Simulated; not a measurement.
# K2Na2, PBE: a self-consistent calculation at fixed positions

Program: an electronic-structure code (development build), plane waves with its own PAW datasets. The cell is a known structure type with other elements put in, then strained and with its atoms displaced. It was generated, and needn't be a real material.

## Input

Lengths are in Å, energies in eV and positions fractional. Keys for the starting density, mixing and convergence are left out.

```yaml
crystal:
  lattice:
    - [0.166274, 4.027499, 4.052073]
    - [3.994824, 0.122131, 4.096216]
    - [3.927974, 4.004792, 0.188981]
  atoms:
    - { symbol: K, position: [0.418107, 0.504184, 0.559971] }
    - { symbol: K, position: [0.740708, 0.788729, 0.696172] }
    - { symbol: Na, position: [0.046261, 0.986427, 0.953663] }
    - { symbol: Na, position: [0.263401, 0.219303, 0.280576] }
kpoints:
  mp_grid: { grid: [4, 4, 4], shift: [0.5, 0.0, 0.5] }
magnetization:
  spin_polarized: false
scf:
  occupations: { method: fermi_dirac }
  lower_state_search: "off"
hamiltonian:
  pseudopotentials: { kind: paw }
  xc: pbe
basis:
  ecutwfc: 420
```

## Result

- Free energy: -6046.6350 eV per cell, -1511.6587 eV per atom (its zero depends on the PAW datasets)
- Energy extrapolated to zero smearing: -6046.6106 eV per cell
- Valence electrons: 36
- k-points at the start of the run: 32
- Spin: not polarised

Electrons near each atom are the smooth valence density's integral over a sphere (radii in Å: K 1.40, Na 1.40). The spheres may overlap, only waves up to 11 Å⁻¹ are summed, and the values aren't ionic charges.

| Atom | Electrons |
|---|---|
| K 1 | 7.90 |
| K 2 | 7.90 |
| Na 3 | 8.38 |
| Na 4 | 8.37 |

Long-wave Fourier components of the smooth valence density, as its integral over the cell times exp(-iG·r), in electrons:

| h k l | d, Å | Re | Im |
|---|---|---|---|
| 1 1 1 | 4.729 | 2.68 | 0.98 |
| 0 1 0 | 4.540 | 4.07 | -0.30 |
| 1 0 0 | 4.469 | 0.61 | -6.44 |
| 0 0 1 | 4.438 | -2.36 | 3.22 |
| 1 1 0 | 3.973 | -0.72 | 1.68 |
| 1 0 1 | 3.952 | 0.68 | 0.50 |
| 0 1 1 | 3.872 | -0.96 | -0.25 |
| 1 2 1 | 2.858 | 22.4 | 1.79 |
| 2 1 1 | 2.853 | 21.3 | 1.41 |
| 1 1 2 | 2.800 | 20.8 | 1.60 |
| 0 1 -1 | 2.753 | 20.4 | 0.13 |
| 1 -1 0 | 2.734 | 20.3 | -0.35 |
| 1 0 -1 | 2.695 | 18.8 | -0.51 |
| 2 2 1 | 2.459 | 2.92 | -4.99 |

This state isn't known to be the ground state.
